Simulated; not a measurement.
# Ga2Mo6, PBE: a self-consistent calculation at fixed positions

Program: an electronic-structure code (development build), plane waves with its own PAW datasets. The cell matches entry 4003980 of the Crystallography Open Database, at 0.997 times its volume per atom.

## Input

Lengths are in Å, energies in eV and positions fractional. Keys for the starting density, mixing and convergence are left out.

```yaml
crystal:
  lattice:
    - [4.93340589, 0.0, 0.0]
    - [0.0, 4.93340589, 0.0]
    - [0.0, 0.0, 4.93340589]
  atoms:
    - { symbol: Ga, position: [0.0, 0.0, 0.0] }
    - { symbol: Ga, position: [0.5, 0.5, 0.5] }
    - { symbol: Mo, position: [0.25, 0.0, 0.5] }
    - { symbol: Mo, position: [0.5, 0.75, 0.0] }
    - { symbol: Mo, position: [0.75, 0.0, 0.5] }
    - { symbol: Mo, position: [0.5, 0.25, 0.0] }
    - { symbol: Mo, position: [0.0, 0.5, 0.75] }
    - { symbol: Mo, position: [0.0, 0.5, 0.25] }
kpoints:
  mp_grid: { grid: [4, 4, 4], shift: [0.0, 0.0, 0.0] }
magnetization:
  spin_polarized: true
scf:
  occupations: { method: cold, width: 0.0653 }
hamiltonian:
  pseudopotentials: { kind: paw }
  xc: pbe
basis:
  ecutwfc: 420
```

## Result

- Free energy: -37303.2885 eV per cell, -4662.9111 eV per atom (its zero depends on the PAW datasets)
- Energy extrapolated to zero smearing: -37303.2876 eV per cell
- Valence electrons: 110
- k-points at the start of the run: 10
- Spin: collinear, with every site's spin moment under 0.01 μB

Electrons near each atom are the smooth valence density's integral over a sphere (radii in Å: Ga 1.40, Mo 1.40). The spheres may overlap, only waves up to 11 Å⁻¹ are summed, and the values aren't ionic charges.

| Atom | Electrons |
|---|---|
| Ga 1 | 12.65 |
| Ga 2 | 12.65 |
| Mo 3 | 12.89 |
| Mo 4 | 12.89 |
| Mo 5 | 12.89 |
| Mo 6 | 12.89 |
| Mo 7 | 12.89 |
| Mo 8 | 12.89 |

Long-wave Fourier components of the smooth valence density, as its integral over the cell times exp(-iG·r), in electrons:

| h k l | d, Å | Re | Im |
|---|---|---|---|
| 0 1 1 | 3.488 | 1.84 | 0.00 |
| 0 1 -1 | 3.488 | 1.84 | 0.00 |
| 1 0 1 | 3.488 | 1.84 | 0.00 |
| 1 0 -1 | 3.488 | 1.84 | 0.00 |
| 1 1 0 | 3.488 | 1.84 | 0.00 |
| 1 -1 0 | 3.488 | 1.84 | 0.00 |
| 0 0 2 | 2.467 | 28.3 | 0.00 |
| 0 2 0 | 2.467 | 28.3 | 0.00 |
| 2 0 0 | 2.467 | 28.3 | 0.00 |
| 0 1 2 | 2.206 | 20.4 | 0.00 |
| 0 1 -2 | 2.206 | 20.4 | 0.00 |
| 0 2 1 | 2.206 | -20.4 | 0.00 |
| 0 2 -1 | 2.206 | -20.4 | 0.00 |
| 1 0 2 | 2.206 | -20.4 | 0.00 |

This state isn't known to be the ground state.
